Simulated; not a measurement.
# Zr4C2S2, PBE: a self-consistent calculation at fixed positions

Program: an electronic-structure code (development build), plane waves with its own PAW datasets. The cell is strained, with displaced atoms. It was generated, and needn't be a real material.

## Input

Lengths are in Å, energies in eV and positions fractional. Keys for the starting density, mixing and convergence are left out.

```yaml
crystal:
  lattice:
    - [1.692729, 2.912645, 0.019876]
    - [-1.688587, 2.910253, 0.008366]
    - [0.041045, 0.058146, 12.011274]
  atoms:
    - { symbol: Zr, position: [0.356092, 0.290486, 0.10709] }
    - { symbol: Zr, position: [0.679158, 0.692281, 0.601882] }
    - { symbol: Zr, position: [0.339839, 0.364327, 0.391265] }
    - { symbol: Zr, position: [0.692924, 0.655418, 0.907889] }
    - { symbol: C, position: [0.010993, 0.982062, 0.000499] }
    - { symbol: C, position: [0.967618, 0.970225, 0.508826] }
    - { symbol: S, position: [0.724084, 0.66101, 0.237845] }
    - { symbol: S, position: [0.333094, 0.378462, 0.761898] }
kpoints:
  mp_grid: { grid: [6, 6, 2], shift: [0.0, 0.5, 0.5] }
magnetization:
  spin_polarized: false
scf:
  occupations: { method: fermi_dirac }
  lower_state_search: "off"
hamiltonian:
  pseudopotentials: { kind: paw }
  xc: pbe
basis:
  ecutwfc: 420
```

## Result

- Free energy: -19050.8704 eV per cell, -2381.3588 eV per atom (its zero depends on the PAW datasets)
- Energy extrapolated to zero smearing: -19050.8333 eV per cell
- Valence electrons: 68
- k-points at the start of the run: 36
- Spin: not polarised

Electrons near each atom are the smooth valence density's integral over a sphere (radii in Å: Zr 1.40, C 1.06, S 1.32). The spheres may overlap, only waves up to 11 Å⁻¹ are summed, and the values aren't ionic charges.

| Atom | Electrons |
|---|---|
| Zr 1 | 10.47 |
| Zr 2 | 10.40 |
| Zr 3 | 10.21 |
| Zr 4 | 10.43 |
| C 5 | 3.96 |
| C 6 | 3.96 |
| S 7 | 5.74 |
| S 8 | 5.59 |

Long-wave Fourier components of the smooth valence density, as the integral over the cell of the density times exp(-iG·r), in electrons:

| h k l | d, Å | Re | Im |
|---|---|---|---|
| 0 0 1 | 12.011 | 1.35 | -1.05 |
| 0 0 2 | 6.005 | 8.48 | -0.81 |
| 0 0 3 | 4.003 | -0.11 | 1.50 |
| 0 0 4 | 3.003 | -9.78 | 0.32 |
| 1 0 0 | 2.926 | -8.08 | 1.84 |
| 0 1 0 | 2.922 | -8.97 | 1.37 |
| 1 1 0 | 2.911 | -10.3 | 3.05 |
| 1 0 1 | 2.850 | -7.32 | 0.77 |
| 0 1 -1 | 2.840 | 8.49 | -1.39 |
| 0 1 1 | 2.839 | -7.45 | -1.48 |
| 1 1 1 | 2.836 | 6.00 | -1.54 |
| 1 0 -1 | 2.836 | 6.93 | -0.90 |
| 1 1 -1 | 2.823 | -8.04 | -2.36 |
| 1 0 2 | 2.641 | 3.82 | 2.06 |

This state isn't known to be the ground state.
